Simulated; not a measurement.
# K2Au2S2, r2SCAN: a self-consistent calculation at fixed positions

Program: an electronic-structure code (development build), plane waves with its own PAW datasets. The cell is disordered. It was generated, and needn't be a real material.

## Input

Lengths are in Å, energies in eV and positions fractional. Keys for the starting density, mixing and convergence are left out.

```yaml
crystal:
  lattice:
    - [5.374895, 0.197254, 0.367444]
    - [0.552868, 6.344063, 1.020022]
    - [0.138003, -0.923061, 4.737508]
  atoms:
    - { symbol: K, position: [2.6e-05, 0.637472, 0.824667] }
    - { symbol: K, position: [0.558518, 0.460391, 0.352809] }
    - { symbol: Au, position: [0.453859, 0.919301, 0.949274] }
    - { symbol: Au, position: [0.781293, 0.969363, 0.378552] }
    - { symbol: S, position: [0.209637, 0.123465, 0.394246] }
    - { symbol: S, position: [0.999503, 0.10994, 0.887541] }
kpoints:
  mp_grid: { grid: [4, 3, 4], shift: [0.0, 0.5, 0.5] }
magnetization:
  spin_polarized: false
scf:
  occupations: { method: fermi_dirac, width: 0.0254 }
  lower_state_search: "off"
hamiltonian:
  pseudopotentials: { kind: paw }
  xc: r2scan
basis:
  ecutwfc: 500
```

## Result

- Free energy: -31223.8946 eV per cell, -5203.9824 eV per atom (its zero depends on the PAW datasets)
- Energy extrapolated to zero smearing: -31223.8923 eV per cell
- Valence electrons: 68
- k-points at the start of the run: 24
- Spin: not polarised

Electrons near each atom are the smooth valence density's integral over a sphere (radii in Å: K 1.40, Au 1.40, S 1.32). The spheres may overlap, only waves up to 11 Å⁻¹ are summed, and the values aren't ionic charges.

| Atom | Electrons |
|---|---|
| K 1 | 7.86 |
| K 2 | 7.83 |
| Au 3 | 17.75 |
| Au 4 | 17.72 |
| S 5 | 5.15 |
| S 6 | 5.14 |

Long-wave Fourier components of the smooth valence density, as the integral over the cell of the density times exp(-iG·r), in electrons:

| h k l | d, Å | Re | Im |
|---|---|---|---|
| 0 1 0 | 6.387 | 26.9 | 8.73 |
| 1 0 0 | 5.320 | -6.06 | 9.36 |
| 0 0 1 | 4.805 | 2.46 | -5.06 |
| 1 1 0 | 4.391 | -7.23 | 2.19 |
| 0 1 -1 | 3.921 | 9.30 | 12.2 |
| 1 -1 0 | 3.840 | -1.43 | 8.57 |
| 0 1 1 | 3.764 | -2.15 | 3.51 |
| 1 0 1 | 3.744 | 3.73 | -6.54 |
| 1 0 -1 | 3.411 | -15.8 | -16.6 |
| 1 1 1 | 3.321 | -3.28 | -22.9 |
| 0 2 0 | 3.193 | 22.0 | 7.14 |
| 1 1 -1 | 3.167 | -16.8 | -6.84 |
| 1 -1 1 | 3.146 | -13.0 | -16.6 |
| 1 2 0 | 2.918 | -12.5 | -8.14 |

This state isn't known to be the ground state.
